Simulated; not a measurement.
# Ag7Sc2, a composed functional: a self-consistent calculation at fixed positions

Program: an electronic-structure code (development build), plane waves with its own PAW datasets. The cell is a crystal's, with a point defect. It was generated, and needn't be a real material.

## Input

Lengths are in Å, energies in eV and positions fractional. Keys for the starting density, mixing and convergence are left out.

```yaml
crystal:
  lattice:
    - [-3.237878, 3.161819, 5.982547]
    - [3.174377, -3.225473, 1.994265]
    - [3.166104, 3.185449, -2.045567]
  atoms:
    - { symbol: Ag, position: [0.230575, 0.024461, 0.6668] }
    - { symbol: Ag, position: [0.719939, 0.52332, 0.608016] }
    - { symbol: Ag, position: [0.098046, 0.515309, 0.813393] }
    - { symbol: Ag, position: [0.604239, 0.015119, 0.817248] }
    - { symbol: Ag, position: [0.321865, 0.514883, 0.411129] }
    - { symbol: Ag, position: [0.79682, 0.992689, 0.366789] }
    - { symbol: Ag, position: [0.904005, 0.520231, 0.221703] }
    - { symbol: Sc, position: [0.019727, 0.024448, 0.006173] }
    - { symbol: Sc, position: [0.498904, 0.483095, 0.004973] }
kpoints:
  mp_grid: { grid: [3, 4, 4], shift: [0.5, 0.0, 0.0] }
magnetization:
  spin_polarized: false
scf:
  occupations: { method: fermi_dirac, width: 0.0258 }
  lower_state_search: "off"
hamiltonian:
  pseudopotentials: { kind: paw }
  xc: { exchange: slater, correlation: pbe }
basis:
  ecutwfc: 420
```

## Result

- Free energy: -55970.2748 eV per cell, -6218.9194 eV per atom (its zero depends on the PAW datasets)
- Energy extrapolated to zero smearing: -55970.2698 eV per cell
- Valence electrons: 155
- k-points at the start of the run: 26
- Spin: not polarised

Electrons near each atom are the smooth valence density's integral over a sphere (radii in Å: Ag 1.40, Sc 1.40). The spheres may overlap, only waves up to 11 Å⁻¹ are summed, and the values aren't ionic charges.

| Atom | Electrons |
|---|---|
| Ag 1 | 18.22 |
| Ag 2 | 18.22 |
| Ag 3 | 18.22 |
| Ag 4 | 18.21 |
| Ag 5 | 18.16 |
| Ag 6 | 18.20 |
| Ag 7 | 18.25 |
| Sc 8 | 9.61 |
| Sc 9 | 9.70 |

Long-wave Fourier components of the smooth valence density, as its integral over the cell times exp(-iG·r), in electrons:

| h k l | d, Å | Re | Im |
|---|---|---|---|
| 1 0 0 | 6.714 | 10.9 | 9.95 |
| 1 0 -1 | 4.657 | -9.72 | 10.9 |
| 0 1 0 | 4.625 | -15.7 | 1.92 |
| 1 -1 0 | 4.525 | -1.93 | 4.64 |
| 0 0 1 | 4.468 | -11.9 | 16.1 |
| 0 1 -1 | 3.778 | 0.75 | -18.0 |
| 1 1 -1 | 3.406 | -18.8 | 17.1 |
| 2 0 -1 | 3.400 | -4.92 | -14.0 |
| 2 0 0 | 3.357 | -19.1 | -4.81 |
| 1 1 0 | 3.351 | -8.50 | 8.44 |
| 2 -1 0 | 3.240 | -6.30 | -13.4 |
| 1 -1 1 | 3.189 | 3.80 | -10.6 |
| 1 0 1 | 3.187 | 18.5 | -11.3 |
| 1 -1 -1 | 3.170 | -23.0 | 11.8 |

This state isn't known to be the ground state.
